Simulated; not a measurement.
# Zn4N4S8, a composed functional: a self-consistent calculation at fixed positions

Program: an electronic-structure code (development build), plane waves with its own PAW datasets. The cell is a known structure type with other elements put in, at an estimated volume. It was generated, and needn't be a real material.

## Input

Lengths are in Å, energies in eV and positions fractional. Keys for the starting density, mixing and convergence are left out.

```yaml
crystal:
  lattice:
    - [3.596639, 0.0, 0.0]
    - [0.0, 12.2893, 0.0]
    - [0.0, 0.0, 6.255952]
  atoms:
    - { symbol: Zn, position: [0.0, 0.35912, 0.57091] }
    - { symbol: Zn, position: [0.0, 0.64088, 0.07091] }
    - { symbol: Zn, position: [0.0, 0.14896, 0.23694] }
    - { symbol: Zn, position: [0.0, 0.85104, 0.73694] }
    - { symbol: "N", position: [0.5, 0.39795, 0.0728] }
    - { symbol: "N", position: [0.5, 0.60205, 0.5728] }
    - { symbol: "N", position: [0.5, 0.109, 0.74947] }
    - { symbol: "N", position: [0.5, 0.891, 0.24947] }
    - { symbol: S, position: [0.0, 0.5164, 0.2971] }
    - { symbol: S, position: [0.0, 0.4836, 0.7971] }
    - { symbol: S, position: [0.0, 0.2372, 0.9681] }
    - { symbol: S, position: [0.0, 0.7628, 0.4681] }
    - { symbol: S, position: [0.5, 0.278, 0.4599] }
    - { symbol: S, position: [0.5, 0.722, 0.9599] }
    - { symbol: S, position: [0.0, 0.0318, 0.459] }
    - { symbol: S, position: [0.0, 0.9682, 0.959] }
kpoints:
  mp_grid: { grid: [5, 2, 3], shift: [0.0, 0.0, 0.5] }
magnetization:
  spin_polarized: false
scf:
  occupations: { method: fermi_dirac }
  lower_state_search: "off"
hamiltonian:
  pseudopotentials: { kind: paw }
  xc: { exchange: slater, correlation: pbe }
basis:
  ecutwfc: 420
```

## Result

- Free energy: -21121.8163 eV per cell, -1320.1135 eV per atom (its zero depends on the PAW datasets)
- Energy extrapolated to zero smearing: -21121.6569 eV per cell
- Valence electrons: 116
- k-points at the start of the run: 12
- Spin: not polarised

Electrons near each atom are the smooth valence density's integral over a sphere (radii in Å: Zn 1.40, N 1.02, S 1.32). The spheres may overlap, only waves up to 11 Å⁻¹ are summed, and the values aren't ionic charges.

| Atom | Electrons |
|---|---|
| Zn 1 | 11.93 |
| Zn 2 | 11.93 |
| Zn 3 | 11.97 |
| Zn 4 | 11.97 |
| N 5 | 4.04 |
| N 6 | 4.04 |
| N 7 | 4.01 |
| N 8 | 4.01 |
| S 9 | 5.05 |
| S 10 | 5.05 |
| S 11 | 5.11 |
| S 12 | 5.11 |
| S 13 | 5.27 |
| S 14 | 5.27 |
| S 15 | 5.12 |
| S 16 | 5.12 |

Long-wave Fourier components of the smooth valence density, as its integral over the cell times exp(-iG·r), in electrons:

| h k l | d, Å | Re | Im |
|---|---|---|---|
| 0 1 0 | 12.289 | -2.44 | 0.00 |
| 0 2 0 | 6.145 | -6.62 | 0.00 |
| 0 1 1 | 5.575 | -6.62 | 9.97 |
| 0 1 -1 | 5.575 | 6.62 | 9.97 |
| 0 2 1 | 4.384 | -17.1 | -12.5 |
| 0 2 -1 | 4.384 | 17.1 | -12.5 |
| 0 3 0 | 4.096 | -0.95 | 0.00 |
| 1 0 0 | 3.597 | 34.9 | 0.00 |
| 1 1 0 | 3.452 | 1.08 | 0.00 |
| 1 -1 0 | 3.452 | 1.08 | 0.00 |
| 0 3 1 | 3.427 | 2.12 | 4.73 |
| 0 3 -1 | 3.427 | -2.12 | 4.73 |
| 0 0 2 | 3.128 | 1.32 | -11.1 |
| 1 2 0 | 3.104 | -1.73 | 0.00 |

This state isn't known to be the ground state.
